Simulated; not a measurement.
# Cu4N4Br4H4, PBE: a self-consistent calculation at fixed positions

Program: an electronic-structure code (development build), plane waves with its own PAW datasets. The cell is a known structure type with other elements put in, then strained and with its atoms displaced. It was generated, and needn't be a real material.

## Input

Lengths are in Å, energies in eV and positions fractional. Keys for the starting density, mixing and convergence are left out.

```yaml
crystal:
  lattice:
    - [3.700435, -0.015767, 4.937548]
    - [-0.002434, 6.761536, -0.019616]
    - [-2.683804, -0.013468, 4.970473]
  atoms:
    - { symbol: Cu, position: [0.027891, 0.115476, 0.253517] }
    - { symbol: Cu, position: [0.962923, 0.616022, 0.253213] }
    - { symbol: Cu, position: [0.978067, 0.881331, 0.743396] }
    - { symbol: Cu, position: [0.032591, 0.37639, 0.752394] }
    - { symbol: "N", position: [0.882886, 0.149276, 0.650606] }
    - { symbol: "N", position: [0.11205, 0.651675, 0.853212] }
    - { symbol: "N", position: [0.121385, 0.84896, 0.343926] }
    - { symbol: "N", position: [0.865832, 0.348706, 0.151787] }
    - { symbol: Br, position: [0.31399, 0.094816, 0.810173] }
    - { symbol: Br, position: [0.68592, 0.584158, 0.68828] }
    - { symbol: Br, position: [0.688969, 0.910295, 0.179535] }
    - { symbol: Br, position: [0.325043, 0.408579, 0.311834] }
    - { symbol: H, position: [0.664192, 0.131434, 0.858787] }
    - { symbol: H, position: [0.328021, 0.624367, 0.648538] }
    - { symbol: H, position: [0.318744, 0.874946, 0.15269] }
    - { symbol: H, position: [0.672588, 0.373255, 0.348831] }
kpoints:
  mp_grid: { grid: [3, 3, 4], shift: [0.5, 0.5, 0.5] }
magnetization:
  spin_polarized: false
scf:
  occupations: { method: fermi_dirac }
  lower_state_search: "off"
hamiltonian:
  pseudopotentials: { kind: paw }
  xc: pbe
basis:
  ecutwfc: 420
```

## Result

- Free energy: -39225.1842 eV per cell, -2451.5740 eV per atom (its zero depends on the PAW datasets)
- Energy extrapolated to zero smearing: -39225.0830 eV per cell
- Valence electrons: 128
- k-points at the start of the run: 18
- Spin: not polarised

Electrons near each atom are the smooth valence density's integral over a sphere (radii in Å: Cu 1.40, N 1.02, Br 1.40, H 0.66). The spheres may overlap, only waves up to 11 Å⁻¹ are summed, and the values aren't ionic charges.

| Atom | Electrons |
|---|---|
| Cu 1 | 18.73 |
| Cu 2 | 18.75 |
| Cu 3 | 18.80 |
| Cu 4 | 18.77 |
| N 5 | 4.65 |
| N 6 | 4.65 |
| N 7 | 4.71 |
| N 8 | 4.69 |
| Br 9 | 6.12 |
| Br 10 | 6.10 |
| Br 11 | 6.10 |
| Br 12 | 6.07 |
| H 13 | 0.55 |
| H 14 | 0.56 |
| H 15 | 0.64 |
| H 16 | 0.64 |

Long-wave Fourier components of the smooth valence density, as its integral over the cell times exp(-iG·r), in electrons:

| h k l | d, Å | Re | Im |
|---|---|---|---|
| 0 1 0 | 6.761 | 0.28 | -0.73 |
| 1 0 0 | 5.602 | 70.7 | 0.35 |
| 0 0 1 | 5.128 | -0.77 | -0.10 |
| 1 0 1 | 4.957 | 1.16 | 0.83 |
| 1 -1 0 | 4.321 | 7.23 | -1.68 |
| 1 1 0 | 4.307 | -4.88 | -0.99 |
| 0 1 -1 | 4.092 | 0.04 | -0.55 |
| 0 1 1 | 4.080 | 1.28 | -0.11 |
| 1 -1 1 | 4.009 | -11.3 | 0.42 |
| 1 1 1 | 3.986 | -10.2 | -0.13 |
| 0 2 0 | 3.381 | 6.05 | 0.20 |
| 1 0 -1 | 3.177 | -2.82 | -0.30 |
| 2 0 1 | 3.055 | 2.21 | 0.71 |
| 1 -2 0 | 2.899 | -1.64 | 0.60 |

This state isn't known to be the ground state.
